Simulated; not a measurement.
# Pt4Nb2, PBE with spin-orbit coupling: a self-consistent calculation at fixed positions

Program: an electronic-structure code (development build), plane waves with its own PAW datasets. The cell is strained, with displaced atoms. It was generated, and needn't be a real material.

## Input

Lengths are in Å, energies in eV and positions fractional. Keys for the starting density, mixing and convergence are left out.

```yaml
crystal:
  lattice:
    - [2.751817, 0.004018, 3.908999]
    - [2.721343, -0.022351, -3.887395]
    - [1.34683, 4.147116, -1.929584]
  atoms:
    - { symbol: Pt, position: [0.491423, 0.136811, 0.696507] }
    - { symbol: Pt, position: [0.996034, 0.669501, 0.655492] }
    - { symbol: Pt, position: [0.990422, 0.320101, 0.329696] }
    - { symbol: Pt, position: [0.495019, 0.841644, 0.342441] }
    - { symbol: Nb, position: [0.000872, 0.997461, 0.00031], spin: 1, spin_axis: [0.28246, 0.86974, -0.40468] }
    - { symbol: Nb, position: [0.487386, 0.518068, 0.991358], spin: 1, spin_axis: [0.28246, 0.86974, -0.40468] }
kpoints:
  mp_grid: { grid: [4, 5, 4], shift: [0.0, 0.0, 0.0] }
magnetization:
  noncollinear: true
  spin_orbit: true
scf:
  occupations: { method: gaussian, width: 0.128 }
hamiltonian:
  pseudopotentials: { kind: paw_fr }
  xc: pbe
basis:
  ecutwfc: 420
```

## Result

- Free energy: -59340.3849 eV per cell, -9890.0642 eV per atom (its zero depends on the PAW datasets)
- Energy extrapolated to zero smearing: -59340.3687 eV per cell
- Valence electrons: 98
- k-points at the start of the run: 80
- Spin: spinor wavefunctions, with every site's spin moment under 0.01 μB

Electrons near each atom are the smooth valence density's integral over a sphere (radii in Å: Pt 1.40, Nb 1.40). The spheres may overlap, only waves up to 11 Å⁻¹ are summed, and the values aren't ionic charges.

| Atom | Electrons |
|---|---|
| Pt 1 | 17.36 |
| Pt 2 | 17.34 |
| Pt 3 | 17.30 |
| Pt 4 | 17.35 |
| Nb 5 | 11.68 |
| Nb 6 | 11.68 |

Long-wave Fourier components of the smooth valence density, as the integral over the cell of the density times exp(-iG·r), in electrons:

| h k l | d, Å | Re | Im |
|---|---|---|---|
| 1 0 0 | 4.496 | 0.03 | -0.81 |
| 0 0 1 | 4.158 | -8.04 | 1.29 |
| 0 1 0 | 3.948 | 3.86 | 1.82 |
| 0 1 1 | 3.917 | -1.84 | -1.12 |
| 1 -1 0 | 3.539 | -10.5 | 1.64 |
| 1 -1 -1 | 3.520 | -8.04 | 0.30 |
| 1 0 -1 | 3.055 | -2.40 | 1.43 |
| 1 0 1 | 3.050 | -1.09 | -2.78 |
| 1 1 0 | 2.605 | -8.22 | -2.03 |
| 1 1 1 | 2.594 | -6.92 | -0.96 |
| 0 1 -1 | 2.365 | 0.63 | -2.39 |
| 0 1 2 | 2.345 | 0.12 | 5.00 |
| 1 -2 -1 | 2.340 | 0.32 | -2.99 |
| 2 -1 0 | 2.268 | 1.67 | -1.63 |

This state isn't known to be the ground state.
